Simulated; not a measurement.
# Te2Si2Zn, PBE: a self-consistent calculation at fixed positions

Program: an electronic-structure code (development build), plane waves with its own PAW datasets. The cell is a known structure type with other elements put in, then strained and with its atoms displaced. It was generated, and needn't be a real material.

## Input

Lengths are in Å, energies in eV and positions fractional. Keys for the starting density, mixing and convergence are left out.

```yaml
crystal:
  lattice:
    - [-0.00977, 4.524594, 0.02314]
    - [4.527513, -0.00977, -0.029261]
    - [2.293122, 2.230326, -5.337117]
  atoms:
    - { symbol: Te, position: [0.743059, 0.251896, 0.507256] }
    - { symbol: Te, position: [0.254891, 0.744868, 0.500814] }
    - { symbol: Si, position: [0.3662, 0.368231, 0.257074] }
    - { symbol: Si, position: [0.632762, 0.607488, 0.747373] }
    - { symbol: Zn, position: [0.001976, 0.995021, 0.002375] }
kpoints:
  mp_grid: { grid: [4, 4, 4], shift: [0.0, 0.5, 0.0] }
magnetization:
  spin_polarized: false
scf:
  occupations: { method: fermi_dirac }
  lower_state_search: "off"
hamiltonian:
  pseudopotentials: { kind: paw }
  xc: pbe
basis:
  ecutwfc: 420
```

## Result

- Free energy: -18546.6209 eV per cell, -3709.3242 eV per atom (its zero depends on the PAW datasets)
- Energy extrapolated to zero smearing: -18546.5821 eV per cell
- Valence electrons: 52
- k-points at the start of the run: 32
- Spin: not polarised

Electrons near each atom are the smooth valence density's integral over a sphere (radii in Å: Te 1.40, Si 1.40, Zn 1.40). The spheres may overlap, only waves up to 11 Å⁻¹ are summed, and the values aren't ionic charges.

| Atom | Electrons |
|---|---|
| Te 1 | 14.29 |
| Te 2 | 14.28 |
| Si 3 | 3.33 |
| Si 4 | 3.36 |
| Zn 5 | 10.89 |

Long-wave Fourier components of the smooth valence density, as its integral over the cell times exp(-iG·r), in electrons:

| h k l | d, Å | Re | Im |
|---|---|---|---|
| 0 0 1 | 5.333 | -15.9 | 0.51 |
| 0 1 1 | 4.187 | 8.08 | -0.02 |
| 1 0 0 | 4.181 | 6.18 | -0.14 |
| 1 0 1 | 4.150 | 7.23 | -0.24 |
| 0 1 0 | 4.148 | 6.27 | 0.08 |
| 1 -1 0 | 3.207 | -8.55 | -0.49 |
| 1 1 1 | 3.193 | -8.55 | 0.37 |
| 0 1 2 | 2.814 | 8.38 | 0.12 |
| 1 0 -1 | 2.809 | 10.4 | 0.08 |
| 1 0 2 | 2.782 | 9.32 | -0.38 |
| 0 1 -1 | 2.779 | 9.27 | 0.48 |
| 1 -1 -1 | 2.768 | 25.2 | 0.16 |
| 1 1 2 | 2.742 | 25.1 | -0.68 |
| 1 1 0 | 2.738 | 25.1 | 0.42 |

This state isn't known to be the ground state.
